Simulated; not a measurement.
# CdCuNa2Te2, a composed functional: a self-consistent calculation at fixed positions

Program: an electronic-structure code (development build), plane waves with its own PAW datasets. The cell is a crystal's, with a point defect. It was generated, and needn't be a real material.

## Input

Lengths are in Å, energies in eV and positions fractional. Keys for the starting density, mixing and convergence are left out.

```yaml
crystal:
  lattice:
    - [4.432773, 0.088312, -0.069174]
    - [0.088312, 4.257268, -0.046506]
    - [-0.112289, -0.075493, 7.37692]
  atoms:
    - { symbol: Cd, position: [0.755593, 0.247007, 0.489255] }
    - { symbol: Cu, position: [0.247913, 0.758965, 0.503039] }
    - { symbol: Na, position: [0.24122, 0.271896, 0.169976] }
    - { symbol: Na, position: [0.744188, 0.754066, 0.833855] }
    - { symbol: Te, position: [0.278731, 0.230144, 0.719295] }
    - { symbol: Te, position: [0.757159, 0.747282, 0.275138] }
kpoints:
  mp_grid: { grid: [2, 3, 1], shift: [0, 0, 0] }
magnetization:
  spin_polarized: false
scf:
  occupations: { method: fermi_dirac }
hamiltonian:
  pseudopotentials: { kind: paw }
  xc:
    exchange: pbe
    correlation: pbe
    exx: { coeff: 0.297, omega: 0.114 }
basis:
  ecutwfc: 420
```

## Result

The hybrid ran on the mesh above. Its free energy and density were then corrected to a 4×4×3 mesh, by adding the change that a PBE run showed between the two meshes.

- Free energy: -31828.3080 eV per cell, -5304.7180 eV per atom (its zero depends on the PAW datasets)
- Valence electrons: 89
- k-points at the start of the run: 4
- Spin: not polarised

Electrons near each atom are the smooth valence density's integral over a sphere (radii in Å: Cd 1.40, Cu 1.40, Na 1.40, Te 1.40). The spheres may overlap, only waves up to 11 Å⁻¹ are summed, and the values aren't ionic charges.

| Atom | Electrons |
|---|---|
| Cd 1 | 18.97 |
| Cu 2 | 18.50 |
| Na 3 | 8.30 |
| Na 4 | 8.29 |
| Te 5 | 14.26 |
| Te 6 | 14.28 |

Long-wave Fourier components of the smooth valence density, as its integral over the cell times exp(-iG·r), in electrons:

| h k l | d, Å | Re | Im |
|---|---|---|---|
| 0 0 1 | 7.373 | -33.3 | -1.07 |
| 1 0 0 | 4.428 | -0.70 | -0.12 |
| 0 1 0 | 4.254 | 1.71 | 0.53 |
| 1 0 -1 | 3.848 | -11.2 | 4.31 |
| 1 0 1 | 3.747 | 10.2 | -1.85 |
| 0 1 -1 | 3.717 | -9.76 | -2.74 |
| 0 0 2 | 3.687 | 2.77 | 0.88 |
| 0 1 1 | 3.653 | 6.07 | 2.34 |
| 1 1 0 | 3.131 | -4.21 | 0.42 |
| 1 -1 0 | 3.008 | 3.44 | -2.04 |
| 1 1 -1 | 2.921 | -31.1 | 1.42 |
| 1 0 -2 | 2.876 | 21.3 | -1.73 |
| 1 1 1 | 2.845 | -30.1 | 0.45 |
| 0 1 -2 | 2.814 | 15.4 | 0.91 |

This state isn't known to be the ground state.
